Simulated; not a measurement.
# Hg4Se4, PBE: a self-consistent calculation at fixed positions

Program: an electronic-structure code (development build), plane waves with its own PAW datasets. The cell is a known structure type with other elements put in, at an estimated volume. It was generated, and needn't be a real material.

## Input

Lengths are in Å, energies in eV and positions fractional. Keys for the starting density, mixing and convergence are left out.

```yaml
crystal:
  lattice:
    - [-3.876443, 3.876443, 3.383429]
    - [3.876443, -3.876443, 3.383429]
    - [3.876443, 3.876443, -3.383429]
  atoms:
    - { symbol: Hg, position: [0.25, 0.25, 0.0] }
    - { symbol: Hg, position: [0.75, 0.75, 0.0] }
    - { symbol: Hg, position: [0.75, 0.25, 0.5] }
    - { symbol: Hg, position: [0.25, 0.75, 0.5] }
    - { symbol: Se, position: [0.679, 0.179, 0.858] }
    - { symbol: Se, position: [0.179, 0.321, 0.5] }
    - { symbol: Se, position: [0.321, 0.821, 0.142] }
    - { symbol: Se, position: [0.821, 0.679, 0.5] }
kpoints:
  mp_grid: { grid: [4, 4, 4], shift: [0.5, 0.5, 0.5] }
magnetization:
  spin_polarized: false
scf:
  occupations: { method: fermi_dirac }
  lower_state_search: "off"
hamiltonian:
  pseudopotentials: { kind: paw }
  xc: pbe
basis:
  ecutwfc: 420
```

## Result

- Free energy: -77128.3580 eV per cell, -9641.0448 eV per atom (its zero depends on the PAW datasets)
- Energy extrapolated to zero smearing: -77128.2535 eV per cell
- Valence electrons: 144
- k-points at the start of the run: 11
- Spin: not polarised

Electrons near each atom are the smooth valence density's integral over a sphere (radii in Å: Hg 1.40, Se 1.40). The spheres may overlap, only waves up to 11 Å⁻¹ are summed, and the values aren't ionic charges.

| Atom | Electrons |
|---|---|
| Hg 1 | 18.33 |
| Hg 2 | 18.33 |
| Hg 3 | 18.71 |
| Hg 4 | 18.71 |
| Se 5 | 14.89 |
| Se 6 | 14.89 |
| Se 7 | 14.89 |
| Se 8 | 14.89 |

Long-wave Fourier components of the smooth valence density, as its integral over the cell times exp(-iG·r), in electrons:

| h k l | d, Å | Re | Im |
|---|---|---|---|
| 0 0 1 | 5.482 | -10.4 | 0.00 |
| 1 -1 0 | 5.482 | -10.4 | 0.00 |
| 1 -1 1 | 3.876 | 28.0 | 0.00 |
| 1 -1 -1 | 3.876 | 28.0 | 0.00 |
| 1 1 -1 | 3.383 | -7.93 | 0.00 |
| 1 0 1 | 3.086 | -31.0 | 0.00 |
| 1 0 -2 | 3.086 | 31.0 | 0.00 |
| 0 1 1 | 3.086 | 31.0 | 0.00 |
| 0 1 -2 | 3.086 | -31.0 | 0.00 |
| 1 -2 0 | 3.086 | -31.0 | 0.00 |
| 1 -2 1 | 3.086 | 31.0 | 0.00 |
| 2 -1 0 | 3.086 | 31.0 | 0.00 |
| 2 -1 -1 | 3.086 | -31.0 | 0.00 |
| 0 2 -1 | 2.879 | -7.88 | 0.00 |

This state isn't known to be the ground state.
